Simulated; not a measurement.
# NaF6P, a composed functional: a self-consistent calculation at fixed positions

Program: an electronic-structure code (development build), plane waves with its own PAW datasets. The cell is strained, with displaced atoms. It was generated, and needn't be a real material.

## Input

Lengths are in Å, energies in eV and positions fractional. Keys for the starting density, mixing and convergence are left out.

```yaml
crystal:
  lattice:
    - [0.03393, 3.690581, 3.705979]
    - [3.638597, -0.039, 3.778909]
    - [3.666092, 3.791006, -0.066495]
  atoms:
    - { symbol: Na, position: [0.52014, 0.486503, 0.489954] }
    - { symbol: F, position: [0.805074, 0.207596, 0.180058] }
    - { symbol: F, position: [0.222046, 0.775436, 0.204874] }
    - { symbol: F, position: [0.215275, 0.802945, 0.795945] }
    - { symbol: F, position: [0.792788, 0.186525, 0.817107] }
    - { symbol: F, position: [0.185875, 0.199167, 0.805889] }
    - { symbol: F, position: [0.801355, 0.802129, 0.198056] }
    - { symbol: P, position: [0.003157, 0.990987, 0.007021] }
kpoints:
  mp_grid: { grid: [4, 4, 4], shift: [0.5, 0.5, 0.0] }
magnetization:
  spin_polarized: false
scf:
  occupations: { method: fermi_dirac }
  lower_state_search: "off"
hamiltonian:
  pseudopotentials: { kind: paw }
  xc: { exchange: { rpbe: 0.72, b88: 0.28 }, correlation: lyp }
basis:
  ecutwfc: 420
```

## Result

- Free energy: -7117.7611 eV per cell, -889.7201 eV per atom (its zero depends on the PAW datasets)
- Energy extrapolated to zero smearing: -7117.7611 eV per cell
- Valence electrons: 56
- k-points at the start of the run: 32
- Spin: not polarised

Electrons near each atom are the smooth valence density's integral over a sphere (radii in Å: Na 1.40, F 0.96, P 1.39). The spheres may overlap, only waves up to 11 Å⁻¹ are summed, and the values aren't ionic charges.

| Atom | Electrons |
|---|---|
| Na 1 | 8.44 |
| F 2 | 7.07 |
| F 3 | 6.92 |
| F 4 | 7.03 |
| F 5 | 7.00 |
| F 6 | 7.01 |
| F 7 | 7.00 |
| P 8 | 16.14 |

Long-wave Fourier components of the smooth valence density, as its integral over the cell times exp(-iG·r), in electrons:

| h k l | d, Å | Re | Im |
|---|---|---|---|
| 0 0 1 | 4.371 | 8.08 | -0.56 |
| 0 1 0 | 4.327 | 6.23 | -0.24 |
| 1 1 1 | 4.272 | 7.61 | -0.16 |
| 1 0 0 | 4.219 | 5.73 | 0.70 |
| 1 1 0 | 3.774 | 24.0 | -0.85 |
| 1 0 1 | 3.758 | 23.2 | 1.06 |
| 0 1 1 | 3.635 | 23.5 | 1.08 |
| 0 1 -1 | 2.713 | 1.38 | -2.53 |
| 1 1 2 | 2.635 | 1.91 | 0.74 |
| 1 2 1 | 2.621 | 1.52 | 2.23 |
| 1 0 -1 | 2.615 | 1.48 | -0.22 |
| 2 1 1 | 2.615 | 0.85 | -1.65 |
| 1 -1 0 | 2.591 | 0.02 | 0.79 |
| 1 0 2 | 2.293 | -5.57 | 1.66 |

This state isn't known to be the ground state.
